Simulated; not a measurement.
# I2Tm2O8Bi4As, a composed functional: a self-consistent calculation at fixed positions

Program: an electronic-structure code (development build), plane waves with its own PAW datasets. The cell is a crystal's, with a point defect. It was generated, and needn't be a real material.

## Input

Lengths are in Å, energies in eV and positions fractional. Keys for the starting density, mixing and convergence are left out.

```yaml
crystal:
  lattice:
    - [7.94915, 0.027882, 0.004058]
    - [0.013941, 3.998125, 0.023786]
    - [0.004991, 0.058522, 9.802049]
  atoms:
    - { symbol: I, position: [0.003342, 0.980271, 0.507256] }
    - { symbol: I, position: [0.511703, 0.976921, 0.50066] }
    - { symbol: Tm, position: [0.007739, 0.998105, 0.997574], spin: 2.0 }
    - { symbol: Tm, position: [0.495441, 0.003086, 0.992772], spin: -2.0 }
    - { symbol: O, position: [0.244825, 0.992088, 0.860859] }
    - { symbol: O, position: [0.761562, 0.99304, 0.846344] }
    - { symbol: O, position: [0.997073, 0.49804, 0.862903] }
    - { symbol: O, position: [0.492565, 0.50275, 0.86641] }
    - { symbol: O, position: [0.253065, 0.989591, 0.134225] }
    - { symbol: O, position: [0.750458, 0.96648, 0.135551] }
    - { symbol: O, position: [0.010755, 0.45108, 0.148659] }
    - { symbol: O, position: [0.497862, 0.493676, 0.142442] }
    - { symbol: Bi, position: [0.238302, 0.476325, 0.748861] }
    - { symbol: Bi, position: [0.748282, 0.526274, 0.748452] }
    - { symbol: Bi, position: [0.260786, 0.500777, 0.259591] }
    - { symbol: Bi, position: [0.757607, 0.523225, 0.262771] }
    - { symbol: As, position: [0.388141, 0.503262, 0.458038] }
kpoints:
  mp_grid: { grid: [3, 5, 2], shift: [0.5, 0.5, 0.5] }
magnetization:
  spin_polarized: true
scf:
  occupations: { method: methfessel_paxton, width: 0.062 }
hamiltonian:
  pseudopotentials: { kind: paw }
  xc:
    exchange: { pbe: { weight: 1.0, kappa: 1.032, mu: 0.1591 } }
    correlation: { pbe: { weight: 1.0, beta: 0.0335 } }
basis:
  ecutwfc: 420
```

## Result

- Free energy: -99324.2062 eV per cell, -5842.6004 eV per atom (its zero depends on the PAW datasets)
- Energy extrapolated to zero smearing: -99324.2044 eV per cell
- Valence electrons: 203
- k-points at the start of the run: 15
- Spin: collinear

Electrons near each atom are the smooth valence density's integral over a sphere (radii in Å: I 1.40, Tm 1.40, O 0.95, Bi 1.40, As 1.40). The spheres may overlap, only waves up to 11 Å⁻¹ are summed, and the values aren't ionic charges. The spin moments are the program's own, from other spheres that don't overlap.

| Atom | Electrons | Spin moment, μB |
|---|---|---|
| I 1 | 15.12 | 0.00 |
| I 2 | 15.51 | 0.00 |
| Tm 3 | 20.77 | 1.71 |
| Tm 4 | 20.75 | -1.70 |
| O 5 | 5.66 | 0.01 |
| O 6 | 5.66 | 0.00 |
| O 7 | 5.65 | 0.02 |
| O 8 | 5.63 | -0.01 |
| O 9 | 5.60 | 0.01 |
| O 10 | 5.61 | 0.01 |
| O 11 | 5.61 | 0.05 |
| O 12 | 5.62 | -0.01 |
| Bi 13 | 12.73 | 0.00 |
| Bi 14 | 12.75 | 0.00 |
| Bi 15 | 13.07 | 0.01 |
| Bi 16 | 12.66 | 0.00 |
| As 17 | 15.15 | 0.01 |

Long-wave Fourier components of the smooth valence density, as its integral over the cell times exp(-iG·r), in electrons:

| h k l | d, Å | Re | Im |
|---|---|---|---|
| 0 0 1 | 9.802 | 25.6 | -1.55 |
| 1 0 0 | 7.949 | -9.41 | -10.5 |
| 1 0 1 | 6.177 | 6.91 | 9.12 |
| 1 0 -1 | 6.171 | 12.4 | 0.72 |
| 0 0 2 | 4.901 | 23.3 | 9.93 |
| 1 0 2 | 4.173 | -5.34 | -14.4 |
| 1 0 -2 | 4.170 | -12.4 | -2.19 |
| 0 1 0 | 3.998 | 9.22 | 5.22 |
| 2 0 0 | 3.974 | 22.9 | 9.87 |
| 0 1 1 | 3.717 | 24.8 | 2.11 |
| 0 1 -1 | 3.686 | 23.7 | -8.95 |
| 2 0 1 | 3.684 | 16.7 | -8.68 |
| 2 0 -1 | 3.682 | 5.75 | -9.16 |
| 1 1 0 | 3.582 | 4.21 | 5.78 |

This state isn't known to be the ground state. An open f shell has many self-consistent states, and a run often ends in a higher one.
